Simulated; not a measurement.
# RbZn4As3, PBE: a self-consistent calculation at fixed positions

Program: an electronic-structure code (development build), plane waves with its own PAW datasets. The cell is a known structure type with other elements put in, at an estimated volume, with no exact symmetry. It was generated, and needn't be a real material.

## Input

Lengths are in Å, energies in eV and positions fractional. Keys for the starting density, mixing and convergence are left out.

```yaml
crystal:
  lattice:
    - [4.20090948, -0.01710592, -0.00639516]
    - [-0.01710592, 4.18940021, 0.03122978]
    - [-0.01586424, 0.07746472, 10.51322724]
  atoms:
    - { symbol: Rb, position: [0.973375, 0.05225, 0.493035] }
    - { symbol: Zn, position: [0.978892, 0.539086, 0.15549] }
    - { symbol: Zn, position: [0.493451, 0.970031, 0.156084] }
    - { symbol: Zn, position: [0.011448, 0.47674, 0.845143] }
    - { symbol: Zn, position: [0.485656, 0.987199, 0.839704] }
    - { symbol: As, position: [0.514819, 0.477051, 0.262067] }
    - { symbol: As, position: [0.525311, 0.439394, 0.720017] }
    - { symbol: As, position: [0.976584, 0.971198, 0.988376] }
kpoints:
  mp_grid: { grid: [4, 4, 2], shift: [0.5, 0.0, 0.0] }
magnetization:
  spin_polarized: false
scf:
  occupations: { method: fermi_dirac }
hamiltonian:
  pseudopotentials: { kind: paw }
  xc: pbe
basis:
  ecutwfc: 420
```

## Result

- Free energy: -31113.4679 eV per cell, -3889.1835 eV per atom (its zero depends on the PAW datasets)
- Energy extrapolated to zero smearing: -31113.4609 eV per cell
- Valence electrons: 102
- k-points at the start of the run: 16
- Spin: not polarised

Electrons near each atom are the smooth valence density's integral over a sphere (radii in Å: Rb 1.40, Zn 1.40, As 1.40). The spheres may overlap, only waves up to 11 Å⁻¹ are summed, and the values aren't ionic charges.

| Atom | Electrons |
|---|---|
| Rb 1 | 7.45 |
| Zn 2 | 11.43 |
| Zn 3 | 11.39 |
| Zn 4 | 11.36 |
| Zn 5 | 11.41 |
| As 6 | 14.36 |
| As 7 | 14.25 |
| As 8 | 14.26 |

Long-wave Fourier components of the smooth valence density, as its integral over the cell times exp(-iG·r), in electrons:

| h k l | d, Å | Re | Im |
|---|---|---|---|
| 0 0 1 | 10.512 | 28.0 | 0.66 |
| 0 0 2 | 5.256 | -21.7 | -0.56 |
| 1 0 0 | 4.201 | -6.54 | 5.10 |
| 0 1 0 | 4.189 | -5.80 | -2.40 |
| 0 1 1 | 3.911 | 15.4 | 8.36 |
| 1 0 -1 | 3.905 | 8.33 | -0.78 |
| 1 0 1 | 3.897 | 10.7 | 0.81 |
| 0 1 -1 | 3.872 | 2.81 | 5.11 |
| 0 0 3 | 3.504 | -21.2 | 2.58 |
| 0 1 2 | 3.300 | 36.6 | 8.08 |
| 1 0 -2 | 3.286 | 33.7 | -4.48 |
| 1 0 2 | 3.277 | 38.1 | 4.52 |
| 0 1 -2 | 3.252 | 30.8 | 0.69 |
| 1 -1 0 | 2.978 | -0.49 | -6.10 |

This state isn't known to be the ground state.
